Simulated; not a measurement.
# Te6As4, PBE: a self-consistent calculation at fixed positions

Program: an electronic-structure code (development build), plane waves with its own PAW datasets. The cell matches entry 2310540 of the Crystallography Open Database, at 1.041 times its volume per atom.

## Input

Lengths are in Å, energies in eV and positions fractional. Keys for the starting density, mixing and convergence are left out.

```yaml
crystal:
  lattice:
    - [0.0, 4.060484, 0.0]
    - [7.26701, -2.030242, 0.0]
    - [0.872193, 0.0, -9.969199]
  atoms:
    - { symbol: Te, position: [0.375, 0.75, 0.966] }
    - { symbol: Te, position: [0.625, 0.25, 0.034] }
    - { symbol: Te, position: [0.78, 0.56, 0.663] }
    - { symbol: Te, position: [0.22, 0.44, 0.337] }
    - { symbol: As, position: [0.615, 0.23, 0.555] }
    - { symbol: As, position: [0.385, 0.77, 0.445] }
    - { symbol: Te, position: [0.032, 0.064, 0.718] }
    - { symbol: Te, position: [0.968, 0.936, 0.282] }
    - { symbol: As, position: [0.205, 0.41, 0.855] }
    - { symbol: As, position: [0.795, 0.59, 0.145] }
kpoints:
  mp_grid: { grid: [5, 3, 2], shift: [0.5, 0.5, 0.5] }
magnetization:
  spin_polarized: false
scf:
  occupations: { method: fermi_dirac, width: 0.0223 }
  lower_state_search: "off"
hamiltonian:
  pseudopotentials: { kind: paw }
  xc: pbe
basis:
  ecutwfc: 420
```

## Result

- Free energy: -61304.3330 eV per cell, -6130.4333 eV per atom (its zero depends on the PAW datasets)
- Energy extrapolated to zero smearing: -61304.3330 eV per cell
- Valence electrons: 156
- k-points at the start of the run: 15
- Spin: not polarised

Electrons near each atom are the smooth valence density's integral over a sphere (radii in Å: Te 1.40, As 1.40). The spheres may overlap, only waves up to 11 Å⁻¹ are summed, and the values aren't ionic charges.

| Atom | Electrons |
|---|---|
| Te 1 | 14.02 |
| Te 2 | 14.02 |
| Te 3 | 14.03 |
| Te 4 | 14.03 |
| As 5 | 13.75 |
| As 6 | 13.75 |
| Te 7 | 13.99 |
| Te 8 | 13.99 |
| As 9 | 13.79 |
| As 10 | 13.79 |

Long-wave Fourier components of the smooth valence density, as its integral over the cell times exp(-iG·r), in electrons:

| h k l | d, Å | Re | Im |
|---|---|---|---|
| 0 0 1 | 9.969 | -1.60 | 0.00 |
| 0 1 0 | 7.239 | -20.1 | 0.00 |
| 0 1 1 | 6.117 | 7.61 | 0.00 |
| 0 1 -1 | 5.629 | -24.6 | 0.00 |
| 0 0 2 | 4.985 | 1.18 | 0.00 |
| 0 1 2 | 4.284 | -11.0 | 0.00 |
| 0 1 -2 | 3.948 | 5.63 | 0.00 |
| 1 0 0 | 3.910 | -0.37 | 0.00 |
| 1 -1 0 | 3.910 | -0.37 | 0.00 |
| 1 0 1 | 3.669 | -0.64 | 0.00 |
| 1 -1 -1 | 3.669 | -0.64 | 0.00 |
| 0 2 0 | 3.620 | -2.96 | 0.00 |
| 1 0 -1 | 3.611 | -3.07 | 0.00 |
| 1 -1 1 | 3.611 | -3.07 | 0.00 |

This state isn't known to be the ground state.
